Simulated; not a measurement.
# SnSe4Cu2Zn, PBE: a self-consistent calculation at fixed positions

Program: an electronic-structure code (development build), plane waves with its own PAW datasets. The cell is strained, with displaced atoms. It was generated, and needn't be a real material.

## Input

Lengths are in Å, energies in eV and positions fractional. Keys for the starting density, mixing and convergence are left out.

```yaml
crystal:
  lattice:
    - [-0.01188, 5.583641, 0.016581]
    - [5.582107, -0.01188, 0.019903]
    - [2.765278, 2.769355, -5.55592]
  atoms:
    - { symbol: Sn, position: [0.510677, 0.521449, 0.999184] }
    - { symbol: Se, position: [0.646186, 0.663792, 0.247584] }
    - { symbol: Se, position: [0.392551, 0.908596, 0.72617] }
    - { symbol: Se, position: [0.142816, 0.088674, 0.266863] }
    - { symbol: Se, position: [0.892, 0.36659, 0.753452] }
    - { symbol: Cu, position: [0.780868, 0.279035, 0.504393] }
    - { symbol: Cu, position: [0.23758, 0.748627, 0.514783] }
    - { symbol: Zn, position: [0.975624, 0.967297, 0.027286] }
kpoints:
  mp_grid: { grid: [4, 4, 3], shift: [0.5, 0.5, 0.5] }
magnetization:
  spin_polarized: false
scf:
  occupations: { method: fermi_dirac }
  lower_state_search: "off"
hamiltonian:
  pseudopotentials: { kind: paw }
  xc: pbe
basis:
  ecutwfc: 420
```

## Result

- Free energy: -44471.5165 eV per cell, -5558.9396 eV per atom (its zero depends on the PAW datasets)
- Energy extrapolated to zero smearing: -44471.5105 eV per cell
- Valence electrons: 128
- k-points at the start of the run: 24
- Spin: not polarised

Electrons near each atom are the smooth valence density's integral over a sphere (radii in Å: Sn 1.40, Se 1.40, Cu 1.40, Zn 1.40). The spheres may overlap, only waves up to 11 Å⁻¹ are summed, and the values aren't ionic charges.

| Atom | Electrons |
|---|---|
| Sn 1 | 12.35 |
| Se 2 | 15.45 |
| Se 3 | 15.14 |
| Se 4 | 15.22 |
| Se 5 | 15.27 |
| Cu 6 | 18.64 |
| Cu 7 | 18.84 |
| Zn 8 | 11.76 |

Long-wave Fourier components of the smooth valence density, as its integral over the cell times exp(-iG·r), in electrons:

| h k l | d, Å | Re | Im |
|---|---|---|---|
| 0 0 1 | 5.574 | -15.9 | 0.29 |
| 0 1 0 | 5.006 | 2.81 | 5.60 |
| 1 0 0 | 5.004 | 3.98 | 2.26 |
| 1 0 1 | 4.981 | -3.33 | 3.55 |
| 0 1 1 | 4.977 | 5.56 | -1.23 |
| 1 -1 0 | 3.956 | -13.6 | -2.85 |
| 1 1 1 | 3.939 | -11.5 | 7.55 |
| 1 1 0 | 3.231 | 38.5 | -47.0 |
| 1 -1 1 | 3.227 | 44.4 | -46.1 |
| 1 -1 -1 | 3.225 | 50.8 | 49.3 |
| 1 1 2 | 3.203 | 51.9 | 35.3 |
| 0 1 -1 | 3.103 | -5.07 | 5.78 |
| 1 0 -1 | 3.102 | -4.60 | 5.64 |
| 1 0 2 | 3.085 | 1.64 | 2.40 |

This state isn't known to be the ground state.
